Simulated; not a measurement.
# PrAg2, PBE: a self-consistent calculation at fixed positions

Program: an electronic-structure code (development build), plane waves with its own PAW datasets. The cell is strained, with displaced atoms. It was generated, and needn't be a real material.

## Input

Lengths are in Å, energies in eV and positions fractional. Keys for the starting density, mixing and convergence are left out.

```yaml
crystal:
  lattice:
    - [2.490542, 4.301203, 0.018352]
    - [-2.459755, 4.283428, 0.002523]
    - [0.022754, 0.017326, 7.080056]
  atoms:
    - { symbol: Pr, position: [0.983713, 0.000432, 0.990833] }
    - { symbol: Ag, position: [0.325337, 0.363437, 0.515223] }
    - { symbol: Ag, position: [0.705166, 0.634549, 0.483397] }
kpoints:
  mp_grid: { grid: [4, 4, 3], shift: [0.0, 0.0, 0.0] }
magnetization:
  spin_polarized: false
scf:
  occupations: { method: fermi_dirac }
  lower_state_search: "off"
hamiltonian:
  pseudopotentials: { kind: paw }
  xc: pbe
basis:
  ecutwfc: 420
```

## Result

- Free energy: -22111.9576 eV per cell, -7370.6525 eV per atom (its zero depends on the PAW datasets)
- Energy extrapolated to zero smearing: -22111.5893 eV per cell
- Valence electrons: 51
- k-points at the start of the run: 26
- Spin: not polarised

Electrons near each atom are the smooth valence density's integral over a sphere (radii in Å: Pr 1.40, Ag 1.40). The spheres may overlap, only waves up to 11 Å⁻¹ are summed, and the values aren't ionic charges.

| Atom | Electrons |
|---|---|
| Pr 1 | 10.26 |
| Ag 2 | 17.90 |
| Ag 3 | 17.90 |

Long-wave Fourier components of the smooth valence density, as its integral over the cell times exp(-iG·r), in electrons:

| h k l | d, Å | Re | Im |
|---|---|---|---|
| 0 0 1 | 7.080 | -24.3 | 0.47 |
| 1 0 0 | 4.302 | -3.31 | 1.91 |
| 1 1 0 | 4.292 | -6.03 | 2.06 |
| 0 1 0 | 4.275 | -12.3 | -0.15 |
| 1 0 1 | 3.689 | 20.1 | -0.08 |
| 1 1 1 | 3.678 | 17.4 | 0.22 |
| 0 1 -1 | 3.665 | 23.6 | -0.39 |
| 1 0 -1 | 3.663 | 14.8 | -0.46 |
| 1 1 -1 | 3.663 | 22.5 | -1.16 |
| 0 1 1 | 3.655 | 27.9 | 0.61 |
| 0 0 2 | 3.540 | 34.4 | 1.04 |
| 1 0 2 | 2.744 | -7.76 | 2.22 |
| 1 1 2 | 2.737 | -1.33 | 1.60 |
| 0 1 -2 | 2.731 | -6.58 | -0.57 |

This state isn't known to be the ground state.
